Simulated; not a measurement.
# K4Pr2Cu6, a composed functional: a self-consistent calculation at fixed positions

Program: an electronic-structure code (development build), plane waves with its own PAW datasets. The cell is a known structure type with other elements put in, at an estimated volume. It was generated, and needn't be a real material.

## Input

Lengths are in Å, energies in eV and positions fractional. Keys for the starting density, mixing and convergence are left out.

```yaml
crystal:
  lattice:
    - [7.156438, 0.0, 0.0]
    - [3.578219, -6.203554, 0.0]
    - [2.415455, 0.0, -7.221117]
  atoms:
    - { symbol: K, position: [0.5, 0.0, 0.0] }
    - { symbol: Pr, position: [0.1681, 0.6638, 0.0] }
    - { symbol: Pr, position: [0.8319, 0.3362, 0.0] }
    - { symbol: K, position: [0.0, 0.0, 0.5] }
    - { symbol: K, position: [0.3455, 0.309, 0.5] }
    - { symbol: K, position: [0.6545, 0.691, 0.5] }
    - { symbol: Cu, position: [0.57343, 0.3675, 0.78385] }
    - { symbol: Cu, position: [0.05907, 0.3675, 0.21615] }
    - { symbol: Cu, position: [0.42657, 0.6325, 0.21615] }
    - { symbol: Cu, position: [0.94093, 0.6325, 0.78385] }
    - { symbol: Cu, position: [0.20549, 0.0, 0.78807] }
    - { symbol: Cu, position: [0.79451, 0.0, 0.21193] }
kpoints:
  mp_grid: { grid: [3, 3, 3], shift: [0.0, 0.5, 0.5] }
magnetization:
  spin_polarized: false
scf:
  occupations: { method: fermi_dirac }
  lower_state_search: "off"
hamiltonian:
  pseudopotentials: { kind: paw }
  xc: { exchange: { rpbe: 0.87, slater: 0.13 }, correlation: lyp }
basis:
  ecutwfc: 420
```

## Result

- Free energy: -59643.7134 eV per cell, -4970.3094 eV per atom (its zero depends on the PAW datasets)
- Energy extrapolated to zero smearing: -59643.1509 eV per cell
- Valence electrons: 176
- k-points at the start of the run: 10
- Spin: not polarised

Electrons near each atom are the smooth valence density's integral over a sphere (radii in Å: K 1.40, Pr 1.40, Cu 1.40). The spheres may overlap, only waves up to 11 Å⁻¹ are summed, and the values aren't ionic charges.

| Atom | Electrons |
|---|---|
| K 1 | 7.95 |
| Pr 2 | 10.53 |
| Pr 3 | 10.53 |
| K 4 | 7.90 |
| K 5 | 7.91 |
| K 6 | 7.91 |
| Cu 7 | 18.39 |
| Cu 8 | 18.39 |
| Cu 9 | 18.39 |
| Cu 10 | 18.39 |
| Cu 11 | 18.42 |
| Cu 12 | 18.42 |

Long-wave Fourier components of the smooth valence density, as its integral over the cell times exp(-iG·r), in electrons:

| h k l | d, Å | Re | Im |
|---|---|---|---|
| 0 0 1 | 7.221 | 30.1 | 0.00 |
| 0 1 0 | 6.204 | -13.3 | 0.00 |
| 1 0 0 | 5.954 | 12.6 | 0.00 |
| 1 1 0 | 5.954 | 12.6 | 0.00 |
| 1 0 1 | 5.389 | 10.8 | 0.00 |
| 1 1 1 | 5.389 | 10.8 | 0.00 |
| 0 1 1 | 4.706 | -5.75 | 0.00 |
| 0 1 -1 | 4.706 | -5.75 | 0.00 |
| 1 0 -1 | 4.071 | -0.11 | 0.00 |
| 1 1 -1 | 4.071 | -0.11 | 0.00 |
| 0 0 2 | 3.611 | -47.8 | 0.00 |
| 1 0 2 | 3.557 | -5.08 | 0.00 |
| 1 1 2 | 3.557 | -5.08 | 0.00 |
| 2 1 1 | 3.533 | -6.69 | 0.00 |

This state isn't known to be the ground state.
